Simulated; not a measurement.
# Sr4O8Zn4, PBEsol: a self-consistent calculation at fixed positions

Program: an electronic-structure code (development build), plane waves with its own PAW datasets. The cell is a known structure type with other elements put in, then strained and with its atoms displaced. It was generated, and needn't be a real material.

## Input

Lengths are in Å, energies in eV and positions fractional. Keys for the starting density, mixing and convergence are left out.

```yaml
crystal:
  lattice:
    - [3.340173, -0.019785, 0.046008]
    - [-0.033342, 5.799653, 0.05928]
    - [0.150216, 0.11485, 11.781654]
  atoms:
    - { symbol: Sr, position: [0.261535, 0.104797, 0.1373] }
    - { symbol: Sr, position: [0.786023, 0.402508, 0.634699] }
    - { symbol: Sr, position: [0.782497, 0.909697, 0.850801] }
    - { symbol: Sr, position: [0.227521, 0.611907, 0.362336] }
    - { symbol: O, position: [0.310395, 0.24505, 0.482291] }
    - { symbol: O, position: [0.718811, 0.267296, 0.967595] }
    - { symbol: O, position: [0.734365, 0.765622, 0.526914] }
    - { symbol: O, position: [0.244271, 0.739847, 0.034569] }
    - { symbol: O, position: [0.257149, 0.660152, 0.741016] }
    - { symbol: O, position: [0.75878, 0.853959, 0.252546] }
    - { symbol: O, position: [0.727134, 0.351114, 0.252545] }
    - { symbol: O, position: [0.228007, 0.154234, 0.75167] }
    - { symbol: Zn, position: [0.287415, 0.895336, 0.603216] }
    - { symbol: Zn, position: [0.728507, 0.597441, 0.103426] }
    - { symbol: Zn, position: [0.755591, 0.0994, 0.390058] }
    - { symbol: Zn, position: [0.218111, 0.425476, 0.897184] }
kpoints:
  mp_grid: { grid: [5, 3, 2], shift: [0.0, 0.0, 0.0] }
magnetization:
  spin_polarized: false
scf:
  occupations: { method: fermi_dirac }
  lower_state_search: "off"
hamiltonian:
  pseudopotentials: { kind: paw }
  xc: pbesol
basis:
  ecutwfc: 420
```

## Result

- Free energy: -31590.8266 eV per cell, -1974.4267 eV per atom (its zero depends on the PAW datasets)
- Energy extrapolated to zero smearing: -31590.8250 eV per cell
- Valence electrons: 136
- k-points at the start of the run: 16
- Spin: not polarised

Electrons near each atom are the smooth valence density's integral over a sphere (radii in Å: Sr 1.40, O 0.95, Zn 1.40). The spheres may overlap, only waves up to 11 Å⁻¹ are summed, and the values aren't ionic charges.

| Atom | Electrons |
|---|---|
| Sr 1 | 8.12 |
| Sr 2 | 8.15 |
| Sr 3 | 8.18 |
| Sr 4 | 8.13 |
| O 5 | 5.56 |
| O 6 | 5.57 |
| O 7 | 5.61 |
| O 8 | 5.59 |
| O 9 | 5.59 |
| O 10 | 5.58 |
| O 11 | 5.58 |
| O 12 | 5.58 |
| Zn 13 | 11.46 |
| Zn 14 | 11.32 |
| Zn 15 | 11.25 |
| Zn 16 | 11.23 |

Long-wave Fourier components of the smooth valence density, as the integral over the cell of the density times exp(-iG·r), in electrons:

| h k l | d, Å | Re | Im |
|---|---|---|---|
| 0 0 1 | 11.777 | -0.96 | 0.17 |
| 0 0 2 | 5.888 | 3.21 | -1.06 |
| 0 1 0 | 5.798 | -0.72 | 1.57 |
| 0 1 1 | 5.244 | -13.9 | -0.83 |
| 0 1 -1 | 5.161 | -13.0 | -0.12 |
| 0 1 2 | 4.174 | 11.3 | 0.31 |
| 0 1 -2 | 4.090 | -16.1 | -0.44 |
| 0 0 3 | 3.925 | 0.52 | 0.31 |
| 1 0 0 | 3.339 | -1.59 | 0.39 |
| 0 1 3 | 3.282 | -3.34 | -0.96 |
| 1 0 1 | 3.235 | 23.8 | 1.95 |
| 0 1 -3 | 3.221 | -6.25 | 2.09 |
| 1 0 -1 | 3.190 | -18.8 | -3.04 |
| 0 0 4 | 2.944 | -14.5 | -3.49 |

This state isn't known to be the ground state.
